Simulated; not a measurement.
# ZnO4C4H4, PBE: a self-consistent calculation at fixed positions

Program: an electronic-structure code (development build), plane waves with its own PAW datasets. The cell is strained, with displaced atoms. It was generated, and needn't be a real material.

## Input

Lengths are in Å, energies in eV and positions fractional. Keys for the starting density, mixing and convergence are left out.

```yaml
crystal:
  lattice:
    - [3.710171, 2.922451, 0.003945]
    - [3.718177, -2.932598, -0.004356]
    - [1.944462, -0.01088, -5.810832]
  atoms:
    - { symbol: Zn, position: [0.001863, 0.01691, 0.982679] }
    - { symbol: O, position: [0.802761, 0.178699, 0.736317] }
    - { symbol: O, position: [0.788762, 0.184533, 0.250794] }
    - { symbol: C, position: [0.389319, 0.423369, 0.584982] }
    - { symbol: C, position: [0.594479, 0.60748, 0.41511] }
    - { symbol: H, position: [0.221323, 0.527161, 0.68101] }
    - { symbol: H, position: [0.449381, 0.777628, 0.338763] }
    - { symbol: H, position: [0.293695, 0.286065, 0.497009] }
    - { symbol: H, position: [0.694638, 0.710936, 0.503204] }
    - { symbol: C, position: [0.542815, 0.218356, 0.757921] }
    - { symbol: C, position: [0.80696, 0.455144, 0.238107] }
    - { symbol: O, position: [0.423438, 0.008568, 0.905484] }
    - { symbol: O, position: [0.992598, 0.609424, 0.098264] }
kpoints:
  mp_grid: { grid: [4, 4, 3], shift: [0.0, 0.5, 0.5] }
magnetization:
  spin_polarized: false
scf:
  occupations: { method: fermi_dirac, width: 0.0114 }
  lower_state_search: "off"
hamiltonian:
  pseudopotentials: { kind: paw }
  xc: pbe
basis:
  ecutwfc: 420
```

## Result

- Free energy: -6654.3704 eV per cell, -511.8746 eV per atom (its zero depends on the PAW datasets)
- Energy extrapolated to zero smearing: -6654.3704 eV per cell
- Valence electrons: 56
- k-points at the start of the run: 24
- Spin: not polarised

Electrons near each atom are the smooth valence density's integral over a sphere (radii in Å: Zn 1.40, O 0.95, C 1.06, H 0.66). The spheres may overlap, only waves up to 11 Å⁻¹ are summed, and the values aren't ionic charges.

| Atom | Electrons |
|---|---|
| Zn 1 | 12.12 |
| O 2 | 6.16 |
| O 3 | 5.94 |
| C 4 | 4.89 |
| C 5 | 4.90 |
| H 6 | 1.04 |
| H 7 | 0.96 |
| H 8 | 0.78 |
| H 9 | 0.91 |
| C 10 | 5.96 |
| C 11 | 5.43 |
| O 12 | 5.95 |
| O 13 | 5.96 |

Long-wave Fourier components of the smooth valence density, as its integral over the cell times exp(-iG·r), in electrons:

| h k l | d, Å | Re | Im |
|---|---|---|---|
| 0 0 1 | 5.811 | 11.1 | 1.06 |
| 0 1 0 | 4.506 | 6.95 | -9.80 |
| 1 0 0 | 4.499 | 5.51 | 9.99 |
| 0 1 1 | 3.978 | 21.1 | 9.25 |
| 1 0 1 | 3.963 | 20.2 | -8.15 |
| 1 1 1 | 3.553 | -4.39 | 0.88 |
| 1 1 0 | 3.522 | 10.9 | 1.08 |
| 1 0 -1 | 3.255 | 8.10 | 4.42 |
| 0 1 -1 | 3.252 | 8.14 | -6.70 |
| 1 -1 0 | 2.928 | -2.09 | -0.08 |
| 0 0 2 | 2.905 | 1.33 | 0.95 |
| 0 1 2 | 2.708 | 4.26 | 19.0 |
| 1 1 2 | 2.701 | 5.01 | -1.56 |
| 1 0 2 | 2.700 | 4.95 | -17.3 |

This state isn't known to be the ground state.
